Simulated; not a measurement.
# FeKS2ClO7, revPBE: a self-consistent calculation at fixed positions

Program: an electronic-structure code (development build), plane waves with its own PAW datasets. The cell is a crystal's, with a point defect. It was generated, and needn't be a real material.

## Input

Lengths are in Å, energies in eV and positions fractional. Keys for the starting density, mixing and convergence are left out.

```yaml
crystal:
  lattice:
    - [4.323083, 2.711237, 0.01263]
    - [4.362669, -2.773737, 0.014034]
    - [0.68508, -0.002984, -8.49983]
  atoms:
    - { symbol: Fe, position: [0.988285, 0.993312, 0.00031] }
    - { symbol: K, position: [0.012432, 0.008512, 0.499067] }
    - { symbol: S, position: [0.376102, 0.359014, 0.801532] }
    - { symbol: S, position: [0.631443, 0.635316, 0.202731] }
    - { symbol: Cl, position: [0.228847, 0.24477, 0.937829] }
    - { symbol: O, position: [0.756639, 0.754262, 0.062029] }
    - { symbol: O, position: [0.318774, 0.315929, 0.63507] }
    - { symbol: O, position: [0.692131, 0.674876, 0.372082] }
    - { symbol: O, position: [0.707501, 0.24533, 0.822879] }
    - { symbol: O, position: [0.790173, 0.285367, 0.182211] }
    - { symbol: O, position: [0.298345, 0.760827, 0.177819] }
    - { symbol: O, position: [0.253619, 0.698993, 0.820225] }
kpoints:
  mp_grid: { grid: [4, 4, 2], shift: [0.5, 0.0, 0.0] }
magnetization:
  spin_polarized: false
scf:
  occupations: { method: gaussian, width: 0.1412 }
  lower_state_search: "off"
hamiltonian:
  pseudopotentials: { kind: paw }
  xc: revpbe
total_charge: 1
basis:
  ecutwfc: 420
```

## Result

- Free energy: -12891.7495 eV per cell, -1074.3125 eV per atom (its zero depends on the PAW datasets)
- Energy extrapolated to zero smearing: -12891.7115 eV per cell
- Valence electrons: 85
- k-points at the start of the run: 16
- Spin: not polarised

Electrons near each atom are the smooth valence density's integral over a sphere (radii in Å: Fe 1.40, K 1.40, S 1.32, Cl 1.28, O 0.95). The spheres may overlap, only waves up to 11 Å⁻¹ are summed, and the values aren't ionic charges.

| Atom | Electrons |
|---|---|
| Fe 1 | 15.45 |
| K 2 | 7.77 |
| S 3 | 9.12 |
| S 4 | 8.43 |
| Cl 5 | 7.07 |
| O 6 | 5.81 |
| O 7 | 5.77 |
| O 8 | 5.72 |
| O 9 | 5.78 |
| O 10 | 5.65 |
| O 11 | 5.76 |
| O 12 | 5.71 |

Long-wave Fourier components of the smooth valence density, as its integral over the cell times exp(-iG·r), in electrons:

| h k l | d, Å | Re | Im |
|---|---|---|---|
| 0 0 1 | 8.502 | 23.3 | 0.21 |
| 0 1 0 | 4.664 | 8.56 | 0.08 |
| 1 0 0 | 4.604 | 9.71 | 0.89 |
| 1 1 0 | 4.330 | 21.2 | -0.90 |
| 0 0 2 | 4.251 | 6.87 | 0.18 |
| 0 1 1 | 4.162 | 23.4 | 0.65 |
| 1 0 1 | 4.120 | 23.5 | 0.07 |
| 0 1 -1 | 4.020 | -8.01 | 1.65 |
| 1 1 1 | 3.985 | -7.62 | 2.10 |
| 1 0 -1 | 3.980 | -7.65 | 3.01 |
| 1 1 -1 | 3.743 | 27.3 | 1.14 |
| 0 1 2 | 3.208 | 21.7 | 0.62 |
| 1 0 2 | 3.190 | 20.7 | 0.94 |
| 1 1 2 | 3.158 | 0.81 | 1.88 |

This state isn't known to be the ground state.
